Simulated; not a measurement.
# Th2Ni2, a composed functional: a self-consistent calculation at fixed positions

Program: an electronic-structure code (development build), plane waves with its own PAW datasets. The cell is a known structure type with other elements put in, then strained and with its atoms displaced. It was generated, and needn't be a real material.

## Input

Lengths are in Å, energies in eV and positions fractional. Keys for the starting density, mixing and convergence are left out.

```yaml
crystal:
  lattice:
    - [3.675785, -0.011947, 0.014124]
    - [1.85527, -5.609915, 0.003177]
    - [-0.01571, -0.002971, -4.225398]
  atoms:
    - { symbol: Th, position: [0.133755, 0.732439, 0.772882] }
    - { symbol: Th, position: [0.861653, 0.218289, 0.24552] }
    - { symbol: Ni, position: [0.405731, 0.190922, 0.759493], spin: 2.0 }
    - { symbol: Ni, position: [0.617122, 0.846202, 0.202545], spin: 2.0 }
kpoints:
  mp_grid: { grid: [3, 2, 3], shift: [0, 0, 0] }
magnetization:
  spin_polarized: true
scf:
  occupations: { method: gaussian, width: 0.1841 }
hamiltonian:
  pseudopotentials: { kind: paw }
  xc:
    exchange: pbe
    correlation: pbe
    exx: { coeff: 0.393, omega: 0.251 }
basis:
  ecutwfc: 420
```

## Result

The hybrid ran on the mesh above. Its free energy and density were then corrected to a 5×3×4 mesh, by adding the change that a PBE run showed between the two meshes.

- Free energy: -38148.9316 eV per cell, -9537.2329 eV per atom (its zero depends on the PAW datasets)
- Valence electrons: 60
- k-points at the start of the run: 10
- Spin: collinear, with every site's spin moment under 0.01 μB

Electrons near each atom are the smooth valence density's integral over a sphere (radii in Å: Th 1.40, Ni 1.38). The spheres may overlap, only waves up to 11 Å⁻¹ are summed, and the values aren't ionic charges.

| Atom | Electrons |
|---|---|
| Th 1 | 8.56 |
| Th 2 | 8.60 |
| Ni 3 | 17.94 |
| Ni 4 | 18.08 |

Long-wave Fourier components of the smooth valence density, as the integral over the cell of the density times exp(-iG·r), in electrons:

| h k l | d, Å | Re | Im |
|---|---|---|---|
| 0 1 0 | 5.604 | 16.2 | -1.72 |
| 0 0 1 | 4.225 | 6.68 | 0.60 |
| 1 1 0 | 3.499 | -18.7 | 6.38 |
| 1 0 0 | 3.486 | -16.6 | 1.78 |
| 0 1 1 | 3.376 | 18.4 | -0.84 |
| 0 1 -1 | 3.371 | -13.0 | 7.34 |
| 0 2 0 | 2.802 | -20.6 | 1.59 |
| 1 1 -1 | 2.704 | 9.83 | -0.97 |
| 1 0 -1 | 2.699 | -23.1 | 3.46 |
| 1 1 1 | 2.686 | -17.7 | 0.65 |
| 1 0 1 | 2.679 | 16.7 | 0.35 |
| 1 2 0 | 2.628 | -4.71 | -0.53 |
| 1 -1 0 | 2.612 | 0.58 | 0.76 |
| 0 2 1 | 2.337 | 16.0 | -2.05 |

This state isn't known to be the ground state.
